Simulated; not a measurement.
# Fe2Br4Pd2, PBE: a self-consistent calculation at fixed positions

Program: an electronic-structure code (development build), plane waves with its own PAW datasets. The cell is a known structure type with other elements put in, at an estimated volume. It was generated, and needn't be a real material.

## Input

Lengths are in Å, energies in eV and positions fractional. Keys for the starting density, mixing and convergence are left out.

```yaml
crystal:
  lattice:
    - [1.909454, 3.30727, 0.0]
    - [-1.909454, 3.30727, 0.0]
    - [0.0, 0.0, 15.57597]
  atoms:
    - { symbol: Fe, position: [0.0, 0.0, 0.0] }
    - { symbol: Fe, position: [0.0, 0.0, 0.5] }
    - { symbol: Br, position: [0.3333, 0.3334, 0.0833] }
    - { symbol: Br, position: [0.6666, 0.6667, 0.5833] }
    - { symbol: Br, position: [0.3333, 0.3334, 0.4167] }
    - { symbol: Br, position: [0.6667, 0.6667, 0.9167] }
    - { symbol: Pd, position: [0.3333, 0.3334, 0.25] }
    - { symbol: Pd, position: [0.6666, 0.6667, 0.75] }
kpoints:
  mp_grid: { grid: [5, 5, 2], shift: [0.0, 0.0, 0.0] }
magnetization:
  spin_polarized: false
scf:
  occupations: { method: gaussian, width: 0.1271 }
  lower_state_search: "off"
hamiltonian:
  pseudopotentials: { kind: paw }
  xc: pbe
total_charge: 2
basis:
  ecutwfc: 420
```

## Result

- Free energy: -34050.8605 eV per cell, -4256.3576 eV per atom (its zero depends on the PAW datasets)
- Energy extrapolated to zero smearing: -34050.8008 eV per cell
- Valence electrons: 94
- k-points at the start of the run: 26
- Spin: not polarised

Electrons near each atom are the smooth valence density's integral over a sphere (radii in Å: Fe 1.40, Br 1.40, Pd 1.40). The spheres may overlap, only waves up to 11 Å⁻¹ are summed, and the values aren't ionic charges.

| Atom | Electrons |
|---|---|
| Fe 1 | 15.28 |
| Fe 2 | 15.28 |
| Br 3 | 5.99 |
| Br 4 | 5.99 |
| Br 5 | 5.99 |
| Br 6 | 5.99 |
| Pd 7 | 16.78 |
| Pd 8 | 16.78 |

Long-wave Fourier components of the smooth valence density, as its integral over the cell times exp(-iG·r), in electrons:

| h k l | d, Å | Re | Im |
|---|---|---|---|
| 0 0 2 | 7.788 | 8.72 | 0.00 |
| 0 0 4 | 3.894 | 45.1 | 0.00 |
| 0 1 0 | 3.307 | 4.98 | 0.01 |
| 1 0 0 | 3.307 | 4.98 | 0.00 |
| 1 1 0 | 3.307 | 4.99 | 0.00 |
| 0 1 1 | 3.235 | -26.7 | 0.01 |
| 0 1 -1 | 3.235 | 26.7 | -0.01 |
| 1 0 1 | 3.235 | -26.7 | -0.01 |
| 1 0 -1 | 3.235 | 26.7 | 0.01 |
| 1 1 1 | 3.235 | 26.7 | 0.00 |
| 1 1 -1 | 3.235 | -26.7 | 0.00 |
| 0 1 2 | 3.044 | 31.8 | 0.00 |
| 0 1 -2 | 3.044 | 31.8 | 0.00 |
| 1 0 2 | 3.044 | 31.8 | 0.00 |

This state isn't known to be the ground state.
